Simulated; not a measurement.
# Cd2C4O8, PBE: a self-consistent calculation at fixed positions

Program: an electronic-structure code (development build), plane waves with its own PAW datasets. The cell is disordered. It was generated, and needn't be a real material.

## Input

Lengths are in Å, energies in eV and positions fractional. Keys for the starting density, mixing and convergence are left out.

```yaml
crystal:
  lattice:
    - [5.379036, 0.313357, -0.618517]
    - [-0.338387, 5.674708, -0.551867]
    - [0.428893, -0.455999, 4.906523]
  atoms:
    - { symbol: Cd, position: [0.636215, 0.786031, 0.352071] }
    - { symbol: Cd, position: [0.312551, 0.200731, 0.238456] }
    - { symbol: C, position: [0.290374, 0.907747, 0.767223] }
    - { symbol: C, position: [0.116034, 0.818524, 0.377733] }
    - { symbol: C, position: [0.58432, 0.649169, 0.8189] }
    - { symbol: C, position: [0.229367, 0.541273, 0.655286] }
    - { symbol: O, position: [0.272008, 0.589459, 0.067689] }
    - { symbol: O, position: [0.929905, 0.497075, 0.973217] }
    - { symbol: O, position: [0.959034, 0.476729, 0.362083] }
    - { symbol: O, position: [0.768641, 0.348631, 0.625499] }
    - { symbol: O, position: [0.941738, 0.017364, 0.699981] }
    - { symbol: O, position: [0.780129, 0.178568, 0.244308] }
    - { symbol: O, position: [0.631696, 0.030256, 0.889725] }
    - { symbol: O, position: [0.461036, 0.313026, 0.802884] }
kpoints:
  mp_grid: { grid: [4, 3, 4], shift: [0.5, 0.5, 0.5] }
magnetization:
  spin_polarized: false
scf:
  occupations: { method: fermi_dirac }
  lower_state_search: "off"
hamiltonian:
  pseudopotentials: { kind: paw }
  xc: pbe
basis:
  ecutwfc: 420
```

## Result

- Free energy: -22004.3076 eV per cell, -1571.7363 eV per atom (its zero depends on the PAW datasets)
- Energy extrapolated to zero smearing: -22004.1744 eV per cell
- Valence electrons: 104
- k-points at the start of the run: 24
- Spin: not polarised

Electrons near each atom are the smooth valence density's integral over a sphere (radii in Å: Cd 1.40, C 1.06, O 0.95). The spheres may overlap, only waves up to 11 Å⁻¹ are summed, and the values aren't ionic charges.

| Atom | Electrons |
|---|---|
| Cd 1 | 18.51 |
| Cd 2 | 18.47 |
| C 3 | 3.15 |
| C 4 | 3.13 |
| C 5 | 3.10 |
| C 6 | 3.12 |
| O 7 | 5.36 |
| O 8 | 5.25 |
| O 9 | 5.33 |
| O 10 | 5.23 |
| O 11 | 5.29 |
| O 12 | 5.31 |
| O 13 | 5.30 |
| O 14 | 5.33 |

Long-wave Fourier components of the smooth valence density, as its integral over the cell times exp(-iG·r), in electrons:

| h k l | d, Å | Re | Im |
|---|---|---|---|
| 0 1 0 | 5.605 | 0.77 | -5.28 |
| 1 0 0 | 5.421 | -11.4 | 3.82 |
| 0 0 1 | 4.851 | -3.83 | -17.3 |
| 0 1 -1 | 4.077 | -2.79 | -4.60 |
| 1 1 0 | 3.903 | -19.4 | 0.45 |
| 1 -1 0 | 3.890 | 3.33 | 5.39 |
| 1 0 -1 | 3.672 | 3.13 | -14.0 |
| 1 0 1 | 3.560 | -7.30 | -4.53 |
| 0 1 1 | 3.362 | -3.61 | -10.0 |
| 1 1 -1 | 3.304 | 6.27 | -16.9 |
| 1 -1 1 | 3.214 | -2.82 | -11.7 |
| 1 -1 -1 | 2.882 | -8.51 | 5.67 |
| 1 1 1 | 2.832 | -3.64 | 32.6 |
| 0 2 0 | 2.802 | -10.6 | -2.55 |

This state isn't known to be the ground state.
